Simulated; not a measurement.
# La2Co2AlB, BLYP: a self-consistent calculation at fixed positions

Program: an electronic-structure code (development build), plane waves with its own PAW datasets. The cell is a known structure type with other elements put in, then strained and with its atoms displaced. It was generated, and needn't be a real material.

## Input

Lengths are in Å, energies in eV and positions fractional. Keys for the starting density, mixing and convergence are left out.

```yaml
crystal:
  lattice:
    - [-2.160946, 3.113935, 4.753569]
    - [4.147224, 0.006013, -0.084436]
    - [2.169736, 3.046356, -4.704059]
  atoms:
    - { symbol: La, position: [0.19212, 0.689709, 0.803366] }
    - { symbol: La, position: [0.856316, 0.414623, 0.202934] }
    - { symbol: Co, position: [0.28258, 0.996459, 0.338953] }
    - { symbol: Co, position: [0.72137, 0.006277, 0.690591] }
    - { symbol: Al, position: [0.466824, 0.474905, 0.502087] }
    - { symbol: B, position: [0.015869, 0.951418, 0.986689] }
kpoints:
  mp_grid: { grid: [4, 5, 4], shift: [0.5, 0.5, 0.5] }
magnetization:
  spin_polarized: false
scf:
  occupations: { method: fermi_dirac, width: 0.0437 }
  lower_state_search: "off"
hamiltonian:
  pseudopotentials: { kind: paw }
  xc: blyp
basis:
  ecutwfc: 420
```

## Result

- Free energy: -23504.1844 eV per cell, -3917.3641 eV per atom (its zero depends on the PAW datasets)
- Energy extrapolated to zero smearing: -23504.1684 eV per cell
- Valence electrons: 62
- k-points at the start of the run: 40
- Spin: not polarised

Electrons near each atom are the smooth valence density's integral over a sphere (radii in Å: La 1.40, Co 1.39, Al 1.40, B 1.15). The spheres may overlap, only waves up to 11 Å⁻¹ are summed, and the values aren't ionic charges.

| Atom | Electrons |
|---|---|
| La 1 | 8.31 |
| La 2 | 8.42 |
| Co 3 | 17.10 |
| Co 4 | 17.01 |
| Al 5 | 2.38 |
| B 6 | 3.23 |

Long-wave Fourier components of the smooth valence density, as its integral over the cell times exp(-iG·r), in electrons:

| h k l | d, Å | Re | Im |
|---|---|---|---|
| 1 0 0 | 5.185 | 2.23 | -1.70 |
| 0 0 1 | 5.109 | -8.48 | 1.39 |
| 1 0 -1 | 4.683 | 23.4 | 3.55 |
| 1 -1 -1 | 3.848 | 26.5 | 1.14 |
| 0 1 0 | 3.735 | 21.9 | 2.51 |
| 0 1 1 | 3.444 | -17.6 | 5.15 |
| 1 -1 0 | 3.433 | -13.1 | -2.38 |
| 1 0 1 | 3.080 | -9.92 | 0.87 |
| 2 -1 -1 | 2.826 | 8.63 | -0.32 |
| 1 -1 -2 | 2.807 | -7.77 | -2.25 |
| 2 0 -1 | 2.803 | -3.72 | 1.57 |
| 1 0 -2 | 2.767 | -21.4 | -2.56 |
| 1 1 0 | 2.743 | -0.16 | -0.55 |
| 0 1 -1 | 2.715 | -6.43 | -1.62 |

This state isn't known to be the ground state.
